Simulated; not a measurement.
# Si2ThOs2, a composed functional: a self-consistent calculation at fixed positions

Program: an electronic-structure code (development build), plane waves with its own PAW datasets. The cell is a known structure type with other elements put in, at an estimated volume. It was generated, and needn't be a real material.

## Input

Lengths are in Å, energies in eV and positions fractional. Keys for the starting density, mixing and convergence are left out.

```yaml
crystal:
  lattice:
    - [0.0, 4.27303446, 0.0]
    - [4.27303446, 0.0, 0.0]
    - [2.13651723, 2.13651723, -5.00169125]
  atoms:
    - { symbol: Si, position: [0.375, 0.375, 0.25] }
    - { symbol: Si, position: [0.625, 0.625, 0.75] }
    - { symbol: Th, position: [0.0, 0.0, 0.0] }
    - { symbol: Os, position: [0.75, 0.25, 0.5] }
    - { symbol: Os, position: [0.25, 0.75, 0.5] }
kpoints:
  mp_grid: { grid: [5, 5, 4], shift: [0.0, 0.0, 0.0] }
magnetization:
  spin_polarized: false
scf:
  occupations: { method: fermi_dirac }
  lower_state_search: "off"
hamiltonian:
  pseudopotentials: { kind: paw }
  xc: { exchange: { rpw86: 0.57, pbe: 0.43 }, correlation: pbe }
basis:
  ecutwfc: 420
```

## Result

- Free energy: -37432.8167 eV per cell, -7486.5633 eV per atom (its zero depends on the PAW datasets)
- Energy extrapolated to zero smearing: -37432.7728 eV per cell
- Valence electrons: 52
- k-points at the start of the run: 33
- Spin: not polarised

Electrons near each atom are the smooth valence density's integral over a sphere (radii in Å: Si 1.40, Th 1.40, Os 1.40). The spheres may overlap, only waves up to 11 Å⁻¹ are summed, and the values aren't ionic charges.

| Atom | Electrons |
|---|---|
| Si 1 | 3.88 |
| Si 2 | 3.88 |
| Th 3 | 8.50 |
| Os 4 | 14.96 |
| Os 5 | 14.96 |

Long-wave Fourier components of the smooth valence density, as its integral over the cell times exp(-iG·r), in electrons:

| h k l | d, Å | Re | Im |
|---|---|---|---|
| 0 0 1 | 5.002 | -18.2 | 0.00 |
| 0 1 0 | 3.929 | 3.22 | 0.00 |
| 0 1 1 | 3.929 | 3.22 | 0.00 |
| 1 0 0 | 3.929 | 3.22 | 0.00 |
| 1 0 1 | 3.929 | 3.22 | 0.00 |
| 1 1 1 | 3.022 | -12.3 | 0.00 |
| 1 -1 0 | 3.022 | -12.3 | 0.00 |
| 0 1 2 | 2.629 | 3.75 | 0.00 |
| 0 1 -1 | 2.629 | 3.75 | 0.00 |
| 1 0 2 | 2.629 | 3.75 | 0.00 |
| 1 0 -1 | 2.629 | 3.75 | 0.00 |
| 1 1 0 | 2.586 | 17.9 | 0.00 |
| 1 1 2 | 2.586 | 17.9 | 0.00 |
| 1 -1 1 | 2.586 | 17.9 | 0.00 |

This state isn't known to be the ground state.
